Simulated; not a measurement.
# Sc, PBE: a self-consistent calculation at fixed positions

Program: an electronic-structure code (development build), plane waves with its own PAW datasets. The system is an isolated atom, molecule or cluster in a periodic box.

## Input

Lengths are in Å, energies in eV and positions fractional. Keys for the starting density, mixing and convergence are left out.

```yaml
crystal:
  lattice:
    - [8.90594, 0.0, 0.0]
    - [0.0, 8.897606, 0.0]
    - [0.0, 0.0, 6.979339]
  atoms:
    - { symbol: Sc, position: [0.611365, 0.872443, 0.579319] }
kpoints:
  mp_grid: { grid: [1, 1, 1], shift: [0.0, 0.0, 0.0] }
magnetization:
  spin_polarized: false
scf:
  occupations: { method: fermi_dirac }
  lower_state_search: "off"
hamiltonian:
  pseudopotentials: { kind: paw }
  xc: pbe
basis:
  ecutwfc: 420
```

## Result

- Free energy: -2131.7853 eV per cell, -2131.7853 eV per atom (its zero depends on the PAW datasets)
- Energy extrapolated to zero smearing: -2131.6232 eV per cell
- Valence electrons: 11
- k-points at the start of the run: 1
- Spin: not polarised

Electrons near each atom are the smooth valence density's integral over a sphere (radii in Å: Sc 1.40). The spheres may overlap, only waves up to 11 Å⁻¹ are summed, and the values aren't ionic charges.

| Atom | Electrons |
|---|---|
| Sc 1 | 9.17 |

Long-wave Fourier components of the smooth valence density, as its integral over the cell times exp(-iG·r), in electrons:

| h k l | d, Å | Re | Im |
|---|---|---|---|
| 1 0 0 | 8.906 | -7.64 | 6.43 |
| 0 1 0 | 8.898 | 6.94 | 7.17 |
| 0 0 1 | 6.979 | -8.24 | 4.48 |
| 1 1 0 | 6.295 | -9.14 | -0.93 |
| 1 -1 0 | 6.295 | -0.64 | 9.17 |
| 1 0 1 | 5.493 | 3.17 | -8.11 |
| 1 0 -1 | 5.493 | 8.54 | -1.74 |
| 0 1 1 | 5.492 | -8.31 | -2.60 |
| 0 1 -1 | 5.492 | -2.33 | -8.39 |
| 1 1 1 | 4.674 | 7.53 | -3.15 |
| 1 1 -1 | 4.674 | 6.73 | 4.61 |
| 1 -1 1 | 4.674 | -3.39 | -7.43 |
| 1 -1 -1 | 4.674 | 4.39 | -6.88 |
| 2 0 0 | 4.453 | 1.37 | -7.92 |

This state isn't known to be the ground state.
